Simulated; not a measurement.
# NaO3Ti2, CAM-B3LYP: a self-consistent calculation at fixed positions

Program: an electronic-structure code (development build), plane waves with its own PAW datasets. The cell is a known structure type with other elements put in, at an estimated volume. It was generated, and needn't be a real material.

## Input

Lengths are in Å, energies in eV and positions fractional. Keys for the starting density, mixing and convergence are left out.

```yaml
crystal:
  lattice:
    - [3.15101435, 0.0, 0.0]
    - [-1.57550717, 2.72885929, 0.0]
    - [0.0, 0.0, 8.04351431]
  atoms:
    - { symbol: Na, position: [0.0, 0.0, 0.5] }
    - { symbol: O, position: [0.33333, 0.66667, 0.665] }
    - { symbol: O, position: [0.66667, 0.33333, 0.335] }
    - { symbol: O, position: [0.0, 0.0, 0.0] }
    - { symbol: Ti, position: [0.33333, 0.66667, 0.1647], spin: 1.0 }
    - { symbol: Ti, position: [0.66667, 0.33333, 0.8353], spin: -1.0 }
kpoints:
  mp_grid: { grid: [7, 7, 3], shift: [0, 0, 0] }
magnetization:
  spin_polarized: true
scf:
  occupations: { method: fermi_dirac }
hamiltonian:
  pseudopotentials: { kind: paw }
  xc: cam_b3lyp
basis:
  ecutwfc: 420
```

## Result

- Free energy: -8212.9328 eV per cell, -1368.8221 eV per atom (its zero depends on the PAW datasets)
- Energy extrapolated to zero smearing: -8212.9319 eV per cell
- Valence electrons: 51
- k-points at the start of the run: 20
- Spin: collinear
- Total spin moment of the cell: about 0.0 μB

Electrons near each atom are the smooth valence density's integral over a sphere (radii in Å: Na 1.40, O 0.95, Ti 1.40). The spheres may overlap, only waves up to 11 Å⁻¹ are summed, and the values aren't ionic charges. The spin moments are the program's own, from other spheres that don't overlap.

| Atom | Electrons | Spin moment, μB |
|---|---|---|
| Na 1 | 8.74 | 0.00 |
| O 2 | 5.66 | -0.01 |
| O 3 | 5.66 | 0.01 |
| O 4 | 5.75 | 0.00 |
| Ti 5 | 10.79 | 1.06 |
| Ti 6 | 10.78 | -1.05 |

Long-wave Fourier components of the smooth valence density, as its integral over the cell times exp(-iG·r), in electrons:

| h k l | d, Å | Re | Im |
|---|---|---|---|
| 0 0 1 | 8.043 | 2.41 | 0.00 |
| 0 0 2 | 4.022 | -0.83 | 0.00 |
| 0 1 0 | 2.729 | -0.34 | 0.00 |
| 1 0 0 | 2.729 | -0.29 | 0.00 |
| 1 -1 0 | 2.729 | -0.29 | 0.00 |
| 0 0 3 | 2.681 | -7.11 | 0.00 |
| 0 1 1 | 2.584 | 0.03 | 0.01 |
| 0 1 -1 | 2.584 | -6.98 | 0.00 |
| 1 0 1 | 2.584 | -6.82 | 0.00 |
| 1 0 -1 | 2.584 | -0.03 | 0.00 |
| 1 -1 1 | 2.584 | -0.03 | 0.00 |
| 1 -1 -1 | 2.584 | -6.82 | 0.00 |
| 0 1 2 | 2.258 | 27.7 | 0.00 |
| 0 1 -2 | 2.258 | -0.24 | 0.00 |

This state isn't known to be the ground state. A hybrid can settle in a wrong state on a partly filled d or f shell, so these values are doubtful.
